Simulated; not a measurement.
# B2Ru3Er, PBE: a self-consistent calculation at fixed positions

Program: an electronic-structure code (development build), plane waves with its own PAW datasets. The cell matches entry 1510672 of the Crystallography Open Database, at 1.036 times its volume per atom.

## Input

Lengths are in Å, energies in eV and positions fractional. Keys for the starting density, mixing and convergence are left out.

```yaml
crystal:
  lattice:
    - [2.765615, 4.790185, 0.0]
    - [-2.765615, 4.790185, 0.0]
    - [0.0, 0.0, 3.052446]
  atoms:
    - { symbol: B, position: [0.3333, 0.3334, 0.0] }
    - { symbol: B, position: [0.6666, 0.6667, 0.0] }
    - { symbol: Ru, position: [0.5, 0.5, 0.5] }
    - { symbol: Ru, position: [0.5, 0.0, 0.5] }
    - { symbol: Ru, position: [0.0, 0.5, 0.5] }
    - { symbol: Er, position: [0.0, 0.0, 0.0] }
kpoints:
  mp_grid: { grid: [4, 4, 6], shift: [0.0, 0.0, 0.0] }
magnetization:
  spin_polarized: false
scf:
  occupations: { method: fermi_dirac }
  lower_state_search: "off"
hamiltonian:
  pseudopotentials: { kind: paw }
  xc: pbe
basis:
  ecutwfc: 420
```

## Result

- Free energy: -30036.3723 eV per cell, -5006.0621 eV per atom (its zero depends on the PAW datasets)
- Energy extrapolated to zero smearing: -30036.0613 eV per cell
- Valence electrons: 76
- k-points at the start of the run: 28
- Spin: not polarised

Electrons near each atom are the smooth valence density's integral over a sphere (radii in Å: B 1.15, Ru 1.40, Er 1.40). The spheres may overlap, only waves up to 11 Å⁻¹ are summed, and the values aren't ionic charges.

| Atom | Electrons |
|---|---|
| B 1 | 3.09 |
| B 2 | 3.09 |
| Ru 3 | 15.44 |
| Ru 4 | 15.44 |
| Ru 5 | 15.44 |
| Er 6 | 20.05 |

Long-wave Fourier components of the smooth valence density, as its integral over the cell times exp(-iG·r), in electrons:

| h k l | d, Å | Re | Im |
|---|---|---|---|
| 0 1 0 | 4.790 | 3.06 | 0.00 |
| 1 0 0 | 4.790 | 3.06 | 0.00 |
| 1 1 0 | 4.790 | 3.06 | 0.00 |
| 0 0 1 | 3.052 | -11.8 | 0.00 |
| 1 -1 0 | 2.766 | 7.04 | 0.00 |
| 1 2 0 | 2.766 | 7.04 | 0.00 |
| 2 1 0 | 2.766 | 7.04 | 0.00 |
| 0 1 1 | 2.574 | 20.2 | 0.00 |
| 0 1 -1 | 2.574 | 20.2 | 0.00 |
| 1 0 1 | 2.574 | 20.2 | 0.00 |
| 1 0 -1 | 2.574 | 20.2 | 0.00 |
| 1 1 1 | 2.574 | 20.2 | 0.00 |
| 1 1 -1 | 2.574 | 20.2 | 0.00 |
| 0 2 0 | 2.395 | 33.8 | 0.00 |

This state isn't known to be the ground state.
